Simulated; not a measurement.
# NaF6P, r2SCAN: a self-consistent calculation at fixed positions

Program: an electronic-structure code (development build), plane waves with its own PAW datasets. The cell matches entry 1521416 of the Crystallography Open Database, at 0.995 times its volume per atom.

## Input

Lengths are in Å, energies in eV and positions fractional. Keys for the starting density, mixing and convergence are left out.

```yaml
crystal:
  lattice:
    - [0.0, 3.80065, 3.80065]
    - [3.80065, 0.0, 3.80065]
    - [3.80065, 3.80065, 0.0]
  atoms:
    - { symbol: Na, position: [0.5, 0.5, 0.5] }
    - { symbol: F, position: [0.7971, 0.2029, 0.2029] }
    - { symbol: F, position: [0.2029, 0.7971, 0.2029] }
    - { symbol: F, position: [0.2029, 0.7971, 0.7971] }
    - { symbol: F, position: [0.7971, 0.2029, 0.7971] }
    - { symbol: F, position: [0.2029, 0.2029, 0.7971] }
    - { symbol: F, position: [0.7971, 0.7971, 0.2029] }
    - { symbol: P, position: [0.0, 0.0, 0.0] }
kpoints:
  mp_grid: { grid: [4, 4, 4], shift: [0.0, 0.0, 0.0] }
magnetization:
  spin_polarized: false
scf:
  occupations: { method: fermi_dirac }
  lower_state_search: "off"
hamiltonian:
  pseudopotentials: { kind: paw }
  xc: r2scan
basis:
  ecutwfc: 500
```

## Result

- Free energy: -7111.8603 eV per cell, -888.9825 eV per atom (its zero depends on the PAW datasets)
- Energy extrapolated to zero smearing: -7111.8603 eV per cell
- Valence electrons: 56
- k-points at the start of the run: 8
- Spin: not polarised

Electrons near each atom are the smooth valence density's integral over a sphere (radii in Å: Na 1.40, F 0.96, P 1.39). The spheres may overlap, only waves up to 11 Å⁻¹ are summed, and the values aren't ionic charges.

| Atom | Electrons |
|---|---|
| Na 1 | 8.36 |
| F 2 | 6.95 |
| F 3 | 6.95 |
| F 4 | 6.95 |
| F 5 | 6.95 |
| F 6 | 6.95 |
| F 7 | 6.95 |
| P 8 | 13.54 |

Long-wave Fourier components of the smooth valence density, as its integral over the cell times exp(-iG·r), in electrons:

| h k l | d, Å | Re | Im |
|---|---|---|---|
| 0 0 1 | 4.389 | 6.10 | 0.00 |
| 0 1 0 | 4.389 | 6.10 | 0.00 |
| 1 0 0 | 4.389 | 6.10 | 0.00 |
| 1 1 1 | 4.389 | 6.10 | 0.00 |
| 0 1 1 | 3.801 | 23.5 | 0.00 |
| 1 0 1 | 3.801 | 23.5 | 0.00 |
| 1 1 0 | 3.801 | 23.5 | 0.00 |
| 1 2 1 | 2.688 | 0.60 | 0.00 |
| 2 1 1 | 2.688 | 0.60 | 0.00 |
| 0 1 -1 | 2.688 | 0.60 | 0.00 |
| 1 0 -1 | 2.688 | 0.60 | 0.00 |
| 1 1 2 | 2.688 | 0.60 | 0.00 |
| 1 -1 0 | 2.688 | 0.60 | 0.00 |
| 0 1 2 | 2.292 | -6.99 | 0.00 |

This state isn't known to be the ground state.
